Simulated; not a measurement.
# Au2Ta4, r2SCAN: a self-consistent calculation at fixed positions

Program: an electronic-structure code (development build), plane waves with its own PAW datasets. The cell is disordered. It was generated, and needn't be a real material.

## Input

Lengths are in Å, energies in eV and positions fractional. Keys for the starting density, mixing and convergence are left out.

```yaml
crystal:
  lattice:
    - [4.659775, 0.857808, -0.958547]
    - [-0.549075, 4.688823, 0.010235]
    - [-0.378441, 0.876404, 4.203902]
  atoms:
    - { symbol: Au, position: [0.148654, 0.320311, 0.888124] }
    - { symbol: Au, position: [0.908567, 0.417113, 0.326696] }
    - { symbol: Ta, position: [0.282091, 0.72137, 0.150275] }
    - { symbol: Ta, position: [0.631204, 0.478093, 0.74135] }
    - { symbol: Ta, position: [0.7796, 0.962391, 0.170319] }
    - { symbol: Ta, position: [0.386186, 0.020297, 0.607215] }
kpoints:
  mp_grid: { grid: [4, 4, 5], shift: [0.5, 0.0, 0.0] }
magnetization:
  spin_polarized: false
scf:
  occupations: { method: methfessel_paxton, width: 0.1322 }
  lower_state_search: "off"
hamiltonian:
  pseudopotentials: { kind: paw }
  xc: r2scan
basis:
  ecutwfc: 500
```

## Result

- Free energy: -66095.4474 eV per cell, -11015.9079 eV per atom (its zero depends on the PAW datasets)
- Energy extrapolated to zero smearing: -66095.4475 eV per cell
- Valence electrons: 90
- k-points at the start of the run: 40
- Spin: not polarised

Electrons near each atom are the smooth valence density's integral over a sphere (radii in Å: Au 1.40, Ta 1.40). The spheres may overlap, only waves up to 11 Å⁻¹ are summed, and the values aren't ionic charges.

| Atom | Electrons |
|---|---|
| Au 1 | 18.86 |
| Au 2 | 18.95 |
| Ta 3 | 11.95 |
| Ta 4 | 12.00 |
| Ta 5 | 11.80 |
| Ta 6 | 11.88 |

Long-wave Fourier components of the smooth valence density, as its integral over the cell times exp(-iG·r), in electrons:

| h k l | d, Å | Re | Im |
|---|---|---|---|
| 1 0 0 | 4.655 | 7.89 | -3.21 |
| 0 1 0 | 4.577 | -12.0 | -12.1 |
| 0 0 1 | 4.064 | 6.38 | -3.95 |
| 1 0 -1 | 3.558 | -5.63 | 5.36 |
| 1 1 0 | 3.483 | -11.9 | -15.8 |
| 0 1 1 | 3.475 | 9.63 | -1.70 |
| 1 -1 0 | 3.081 | -10.6 | 7.99 |
| 1 -1 -1 | 2.979 | 1.98 | -0.87 |
| 0 1 -1 | 2.734 | -10.0 | 0.85 |
| 1 0 1 | 2.728 | 13.3 | -17.7 |
| 1 1 -1 | 2.665 | -2.49 | 13.4 |
| 1 1 1 | 2.624 | 4.37 | 2.66 |
| 2 0 0 | 2.328 | -7.12 | 3.06 |
| 2 0 -1 | 2.296 | -25.4 | -13.7 |

This state isn't known to be the ground state.
